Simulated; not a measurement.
# Ni4Sb3, PBE: a self-consistent calculation at fixed positions

Program: an electronic-structure code (development build), plane waves with its own PAW datasets. The cell is a crystal's, with a point defect. It was generated, and needn't be a real material.

## Input

Lengths are in Å, energies in eV and positions fractional. Keys for the starting density, mixing and convergence are left out.

```yaml
crystal:
  lattice:
    - [3.978156, -0.010321, -5.176054]
    - [-1.999108, 3.476992, -0.000836]
    - [4.013486, 0.007556, 5.203135]
  atoms:
    - { symbol: Ni, position: [0.001723, 0.989007, 0.022029] }
    - { symbol: Ni, position: [0.496811, 0.998571, 0.514609] }
    - { symbol: Ni, position: [0.208736, 0.964978, 0.739024] }
    - { symbol: Ni, position: [0.750633, 0.04723, 0.277255] }
    - { symbol: Sb, position: [0.006334, 0.646898, 0.267115] }
    - { symbol: Sb, position: [0.563643, 0.772174, 0.844106] }
    - { symbol: Sb, position: [0.951222, 0.362182, 0.683136] }
kpoints:
  mp_grid: { grid: [3, 5, 3], shift: [0.5, 0.0, 0.0] }
magnetization:
  spin_polarized: false
scf:
  occupations: { method: fermi_dirac }
  lower_state_search: "off"
hamiltonian:
  pseudopotentials: { kind: paw }
  xc: pbe
basis:
  ecutwfc: 420
```

## Result

- Free energy: -42811.0497 eV per cell, -6115.8642 eV per atom (its zero depends on the PAW datasets)
- Energy extrapolated to zero smearing: -42810.9692 eV per cell
- Valence electrons: 117
- k-points at the start of the run: 23
- Spin: not polarised

Electrons near each atom are the smooth valence density's integral over a sphere (radii in Å: Ni 1.38, Sb 1.40). The spheres may overlap, only waves up to 11 Å⁻¹ are summed, and the values aren't ionic charges.

| Atom | Electrons |
|---|---|
| Ni 1 | 17.71 |
| Ni 2 | 17.37 |
| Ni 3 | 17.70 |
| Ni 4 | 17.81 |
| Sb 5 | 13.21 |
| Sb 6 | 13.13 |
| Sb 7 | 13.29 |

Long-wave Fourier components of the smooth valence density, as its integral over the cell times exp(-iG·r), in electrons:

| h k l | d, Å | Re | Im |
|---|---|---|---|
| 0 0 1 | 5.782 | -3.53 | 8.89 |
| 1 0 0 | 5.741 | 17.3 | 8.26 |
| 1 0 -1 | 5.189 | -4.26 | 10.1 |
| 0 1 -1 | 3.742 | 1.24 | 8.41 |
| 1 -1 0 | 3.740 | -16.4 | 5.51 |
| 0 1 0 | 3.476 | 46.0 | 10.2 |
| 1 -1 1 | 3.465 | 42.6 | 3.64 |
| 1 0 1 | 3.463 | 40.5 | -8.84 |
| 1 0 -2 | 3.104 | -7.57 | 10.9 |
| 2 0 -1 | 3.086 | -4.16 | -10.0 |
| 1 -1 -1 | 2.893 | 23.7 | -0.50 |
| 0 0 2 | 2.891 | -17.1 | -0.21 |
| 0 1 -2 | 2.888 | 21.4 | -4.16 |
| 1 1 -1 | 2.884 | -20.0 | 0.91 |

This state isn't known to be the ground state.
